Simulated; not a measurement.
# Ba2ReO6B, a composed functional: a self-consistent calculation at fixed positions

Program: an electronic-structure code (development build), plane waves with its own PAW datasets. The cell is a known structure type with other elements put in, at an estimated volume. It was generated, and needn't be a real material.

## Input

Lengths are in Å, energies in eV and positions fractional. Keys for the starting density, mixing and convergence are left out.

```yaml
crystal:
  lattice:
    - [0.0, 3.99054, 3.99054]
    - [3.99054, 0.0, 3.99054]
    - [3.99054, 3.99054, 0.0]
  atoms:
    - { symbol: Ba, position: [0.25, 0.25, 0.25] }
    - { symbol: Ba, position: [0.75, 0.75, 0.75] }
    - { symbol: Re, position: [0.0, 0.0, 0.0] }
    - { symbol: O, position: [0.7575, 0.2425, 0.2425] }
    - { symbol: O, position: [0.2425, 0.7575, 0.2425] }
    - { symbol: O, position: [0.2425, 0.7575, 0.7575] }
    - { symbol: O, position: [0.7575, 0.2425, 0.7575] }
    - { symbol: O, position: [0.2425, 0.2425, 0.7575] }
    - { symbol: O, position: [0.7575, 0.7575, 0.2425] }
    - { symbol: B, position: [0.5, 0.5, 0.5] }
kpoints:
  mp_grid: { grid: [4, 4, 4], shift: [0.0, 0.0, 0.0] }
magnetization:
  spin_polarized: false
scf:
  occupations: { method: fermi_dirac, width: 0.1195 }
  lower_state_search: "off"
hamiltonian:
  pseudopotentials: { kind: paw }
  xc: { exchange: r2scan, correlation: pbe }
basis:
  ecutwfc: 500
```

## Result

- Free energy: -26377.2597 eV per cell, -2637.7260 eV per atom (its zero depends on the PAW datasets)
- Energy extrapolated to zero smearing: -26377.1087 eV per cell
- Valence electrons: 74
- k-points at the start of the run: 8
- Spin: not polarised

Electrons near each atom are the smooth valence density's integral over a sphere (radii in Å: Ba 1.40, Re 1.40, O 0.95, B 1.15). The spheres may overlap, only waves up to 11 Å⁻¹ are summed, and the values aren't ionic charges.

| Atom | Electrons |
|---|---|
| Ba 1 | 7.42 |
| Ba 2 | 7.42 |
| Re 3 | 14.55 |
| O 4 | 5.73 |
| O 5 | 5.73 |
| O 6 | 5.73 |
| O 7 | 5.73 |
| O 8 | 5.73 |
| O 9 | 5.73 |
| B 10 | 1.99 |

Long-wave Fourier components of the smooth valence density, as its integral over the cell times exp(-iG·r), in electrons:

| h k l | d, Å | Re | Im |
|---|---|---|---|
| 0 0 1 | 4.608 | 10.7 | 0.00 |
| 0 1 0 | 4.608 | 10.7 | 0.00 |
| 1 0 0 | 4.608 | 10.7 | 0.00 |
| 1 1 1 | 4.608 | 10.7 | 0.00 |
| 0 1 1 | 3.990 | 11.6 | 0.00 |
| 1 0 1 | 3.990 | 11.6 | 0.00 |
| 1 1 0 | 3.990 | 11.6 | 0.00 |
| 0 1 -1 | 2.822 | 5.87 | 0.00 |
| 1 0 -1 | 2.822 | 5.87 | 0.00 |
| 1 1 2 | 2.822 | 5.87 | 0.00 |
| 1 2 1 | 2.822 | 5.87 | 0.00 |
| 1 -1 0 | 2.822 | 5.87 | 0.00 |
| 2 1 1 | 2.822 | 5.87 | 0.00 |
| 0 1 2 | 2.406 | 5.16 | 0.00 |

This state isn't known to be the ground state.
